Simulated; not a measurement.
# Cs, PBE: a self-consistent calculation at fixed positions

Program: an electronic-structure code (development build), plane waves with its own PAW datasets. The cell is a known structure type with other elements put in, at an estimated volume. It was generated, and needn't be a real material.

## Input

Lengths are in Å, energies in eV and positions fractional. Keys for the starting density, mixing and convergence are left out.

```yaml
crystal:
  lattice:
    - [0.0, 2.818963, 2.818963]
    - [2.818963, 0.0, 2.818963]
    - [2.818963, 2.818963, 0.0]
  atoms:
    - { symbol: Cs, position: [0.0, 0.0, 0.0] }
kpoints:
  mp_grid: { grid: [6, 6, 6], shift: [0.0, 0.0, 0.0] }
magnetization:
  spin_polarized: false
scf:
  occupations: { method: gaussian, width: 0.1421 }
  lower_state_search: "off"
hamiltonian:
  pseudopotentials: { kind: paw }
  xc: pbe
basis:
  ecutwfc: 420
```

## Result

- Free energy: -5669.9282 eV per cell, -5669.9282 eV per atom (its zero depends on the PAW datasets)
- Energy extrapolated to zero smearing: -5669.9196 eV per cell
- Valence electrons: 9
- k-points at the start of the run: 16
- Spin: not polarised

Electrons near each atom are the smooth valence density's integral over a sphere (radii in Å: Cs 1.40). The spheres may overlap, only waves up to 11 Å⁻¹ are summed, and the values aren't ionic charges.

| Atom | Electrons |
|---|---|
| Cs 1 | 6.72 |

Long-wave Fourier components of the smooth valence density, as its integral over the cell times exp(-iG·r), in electrons:

| h k l | d, Å | Re | Im |
|---|---|---|---|
| 0 0 1 | 3.255 | 3.38 | 0.00 |
| 0 1 0 | 3.255 | 3.38 | 0.00 |
| 1 0 0 | 3.255 | 3.38 | 0.00 |
| 1 1 1 | 3.255 | 3.38 | 0.00 |
| 0 1 1 | 2.819 | 2.63 | 0.00 |
| 1 0 1 | 2.819 | 2.63 | 0.00 |
| 1 1 0 | 2.819 | 2.63 | 0.00 |
| 0 1 -1 | 1.993 | 0.60 | 0.00 |
| 1 0 -1 | 1.993 | 0.60 | 0.00 |
| 1 1 2 | 1.993 | 0.60 | 0.00 |
| 1 -1 0 | 1.993 | 0.60 | 0.00 |
| 1 2 1 | 1.993 | 0.60 | 0.00 |
| 2 1 1 | 1.993 | 0.60 | 0.00 |
| 0 1 2 | 1.700 | -0.03 | 0.00 |

This state isn't known to be the ground state.
